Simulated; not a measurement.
# S2LuRb, a composed functional: a self-consistent calculation at fixed positions

Program: an electronic-structure code (development build), plane waves with its own PAW datasets. The cell is a known structure type with other elements put in, at an estimated volume. It was generated, and needn't be a real material.

## Input

Lengths are in Å, energies in eV and positions fractional. Keys for the starting density, mixing and convergence are left out.

```yaml
crystal:
  lattice:
    - [4.010829, 0.0, 0.0]
    - [-2.005414, 3.473484, 0.0]
    - [0.0, -2.315653, 7.645313]
  atoms:
    - { symbol: S, position: [0.23179, 0.46358, 0.69537] }
    - { symbol: S, position: [0.76821, 0.53642, 0.30463] }
    - { symbol: Lu, position: [0.5, 0.0, 0.5] }
    - { symbol: Rb, position: [0.0, 0.0, 0.0] }
kpoints:
  mp_grid: { grid: [5, 5, 3], shift: [0.0, 0.0, 0.5] }
magnetization:
  spin_polarized: false
scf:
  occupations: { method: fermi_dirac }
  lower_state_search: "off"
hamiltonian:
  pseudopotentials: { kind: paw }
  xc: { exchange: { rpbe: 0.41, rpw86: 0.59 }, correlation: pbesol }
basis:
  ecutwfc: 420
```

## Result

- Free energy: -19928.2993 eV per cell, -4982.0748 eV per atom (its zero depends on the PAW datasets)
- Energy extrapolated to zero smearing: -19928.2993 eV per cell
- Valence electrons: 46
- k-points at the start of the run: 24
- Spin: not polarised

Electrons near each atom are the smooth valence density's integral over a sphere (radii in Å: S 1.32, Lu 1.40, Rb 1.40). The spheres may overlap, only waves up to 11 Å⁻¹ are summed, and the values aren't ionic charges.

| Atom | Electrons |
|---|---|
| S 1 | 5.41 |
| S 2 | 5.41 |
| Lu 3 | 22.75 |
| Rb 4 | 7.49 |

Long-wave Fourier components of the smooth valence density, as its integral over the cell times exp(-iG·r), in electrons:

| h k l | d, Å | Re | Im |
|---|---|---|---|
| 0 0 1 | 7.645 | -19.1 | 0.00 |
| 0 0 2 | 3.823 | 18.8 | 0.00 |
| 1 0 0 | 3.434 | -12.7 | 0.00 |
| 1 -1 0 | 3.434 | -12.7 | 0.00 |
| 0 1 -1 | 3.434 | -12.7 | 0.00 |
| 0 1 0 | 3.324 | 16.6 | 0.00 |
| 1 0 -1 | 3.324 | 16.6 | 0.00 |
| 1 -1 1 | 3.324 | 16.6 | 0.00 |
| 0 1 -2 | 2.971 | 26.0 | 0.00 |
| 1 0 1 | 2.971 | 26.0 | 0.00 |
| 1 -1 -1 | 2.971 | 26.0 | 0.00 |
| 0 1 1 | 2.769 | -10.1 | 0.00 |
| 1 0 -2 | 2.769 | -10.1 | 0.00 |
| 1 -1 2 | 2.769 | -10.1 | 0.00 |

This state isn't known to be the ground state.
